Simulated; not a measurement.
# MoS2, a composed functional: a self-consistent calculation at fixed positions

Program: an electronic-structure code (development build), plane waves with its own PAW datasets. The cell is strained, with displaced atoms. It was generated, and needn't be a real material.

## Input

Lengths are in Å, energies in eV and positions fractional. Keys for the starting density, mixing and convergence are left out.

```yaml
crystal:
  lattice:
    - [3.158897, -0.02749, -0.00559]
    - [-1.603256, 2.754518, 0.013529]
    - [-1.598207, 0.951332, 6.056427]
  atoms:
    - { symbol: Mo, position: [0.00098, 0.008187, 0.994789], spin: 2.0 }
    - { symbol: S, position: [0.231048, 0.729432, 0.747207] }
    - { symbol: S, position: [0.369624, 0.550106, 0.229166] }
kpoints:
  mp_grid: { grid: [4, 4, 2], shift: [0, 0, 0] }
magnetization:
  spin_polarized: true
scf:
  occupations: { method: fermi_dirac }
hamiltonian:
  pseudopotentials: { kind: paw }
  xc:
    exchange: pbe
    correlation: pbe
    exx: [{ coeff: 0.159, omega: 0.87 }, { coeff: 0.132 }]
basis:
  ecutwfc: 420
```

## Result

The hybrid ran on the mesh above. Its free energy and density were then corrected to a 7×7×3 mesh, by adding the change that a PBE run showed between the two meshes.

- Free energy: -6764.2612 eV per cell, -2254.7537 eV per atom (its zero depends on the PAW datasets)
- Valence electrons: 26
- k-points at the start of the run: 20
- Spin: collinear, with every site's spin moment under 0.01 μB

Electrons near each atom are the smooth valence density's integral over a sphere (radii in Å: Mo 1.40, S 1.32). The spheres may overlap, only waves up to 11 Å⁻¹ are summed, and the values aren't ionic charges.

| Atom | Electrons |
|---|---|
| Mo 1 | 13.22 |
| S 2 | 5.58 |
| S 3 | 5.70 |

Long-wave Fourier components of the smooth valence density, as its integral over the cell times exp(-iG·r), in electrons:

| h k l | d, Å | Re | Im |
|---|---|---|---|
| 0 0 1 | 6.050 | 12.3 | 0.42 |
| 0 0 2 | 3.025 | 2.61 | -0.25 |
| 1 -1 -1 | 2.729 | 5.14 | 3.50 |
| 0 1 0 | 2.707 | 4.51 | 2.48 |
| 1 0 0 | 2.687 | 5.61 | -3.73 |
| 1 -1 0 | 2.633 | 5.46 | 2.19 |
| 0 1 1 | 2.629 | 4.98 | 1.58 |
| 1 0 -1 | 2.602 | 5.82 | -2.00 |
| 1 -1 -2 | 2.364 | 6.21 | -1.34 |
| 0 1 -1 | 2.338 | 6.37 | -1.66 |
| 1 0 1 | 2.332 | 5.81 | 1.18 |
| 0 1 2 | 2.195 | 6.41 | -1.19 |
| 1 -1 1 | 2.188 | 6.13 | -1.14 |
| 1 0 -2 | 2.174 | 5.85 | 1.40 |

This state isn't known to be the ground state.
